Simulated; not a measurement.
# BeK3O8C, r2SCAN: a self-consistent calculation at fixed positions

Program: an electronic-structure code (development build), plane waves with its own PAW datasets. The cell is a known structure type with other elements put in, at an estimated volume. It was generated, and needn't be a real material.

## Input

Lengths are in Å, energies in eV and positions fractional. Keys for the starting density, mixing and convergence are left out.

```yaml
crystal:
  lattice:
    - [4.499991, 4.648491, 0.0]
    - [4.499991, -4.648491, 0.0]
    - [3.041494, 0.0, -4.703231]
  atoms:
    - { symbol: Be, position: [0.41528, 0.41528, 0.79619] }
    - { symbol: K, position: [0.0055, 0.0055, 0.7153] }
    - { symbol: K, position: [0.77035, 0.33365, 0.15714] }
    - { symbol: K, position: [0.33365, 0.77035, 0.15714] }
    - { symbol: O, position: [0.3083, 0.3083, 0.1407] }
    - { symbol: O, position: [0.6639, 0.6639, 0.7278] }
    - { symbol: O, position: [0.6616, 0.6616, 0.3377] }
    - { symbol: O, position: [0.9232, 0.9232, 0.304] }
    - { symbol: O, position: [0.4437, 0.1649, 0.7023] }
    - { symbol: O, position: [0.1649, 0.4437, 0.7023] }
    - { symbol: O, position: [0.6468, 0.232, 0.7336] }
    - { symbol: O, position: [0.232, 0.6468, 0.7336] }
    - { symbol: C, position: [0.7554, 0.7554, 0.446] }
kpoints:
  mp_grid: { grid: [3, 3, 4], shift: [0.0, 0.0, 0.5] }
magnetization:
  spin_polarized: false
scf:
  occupations: { method: fermi_dirac, width: 0.0135 }
  lower_state_search: "off"
hamiltonian:
  pseudopotentials: { kind: paw }
  xc: r2scan
basis:
  ecutwfc: 500
```

## Result

- Free energy: -9514.8328 eV per cell, -731.9102 eV per atom (its zero depends on the PAW datasets)
- Energy extrapolated to zero smearing: -9514.8204 eV per cell
- Valence electrons: 81
- k-points at the start of the run: 12
- Spin: not polarised

Electrons near each atom are the smooth valence density's integral over a sphere (radii in Å: Be 1.31, K 1.40, O 0.95, C 1.06). The spheres may overlap, only waves up to 11 Å⁻¹ are summed, and the values aren't ionic charges.

| Atom | Electrons |
|---|---|
| Be 1 | 2.96 |
| K 2 | 7.82 |
| K 3 | 7.84 |
| K 4 | 7.84 |
| O 5 | 5.48 |
| O 6 | 5.88 |
| O 7 | 5.96 |
| O 8 | 5.95 |
| O 9 | 5.58 |
| O 10 | 5.58 |
| O 11 | 5.57 |
| O 12 | 5.57 |
| C 13 | 5.93 |

Long-wave Fourier components of the smooth valence density, as its integral over the cell times exp(-iG·r), in electrons:

| h k l | d, Å | Re | Im |
|---|---|---|---|
| 0 1 0 | 5.864 | -4.40 | 2.39 |
| 1 0 0 | 5.864 | -4.40 | 2.39 |
| 0 1 1 | 4.782 | 4.01 | -7.69 |
| 1 0 1 | 4.782 | 4.01 | -7.69 |
| 0 0 1 | 4.703 | -2.49 | 7.25 |
| 1 -1 0 | 4.649 | 8.99 | 0.00 |
| 1 1 1 | 4.298 | -6.05 | -4.43 |
| 1 1 0 | 3.779 | 7.43 | 4.50 |
| 1 -1 -1 | 3.306 | -9.05 | 3.43 |
| 1 -1 1 | 3.306 | -9.05 | -3.43 |
| 2 0 1 | 3.156 | 12.8 | 15.5 |
| 0 2 1 | 3.156 | 12.8 | 15.5 |
| 0 1 -1 | 3.088 | -8.05 | -5.36 |
| 1 0 -1 | 3.088 | -8.05 | -5.36 |

This state isn't known to be the ground state.
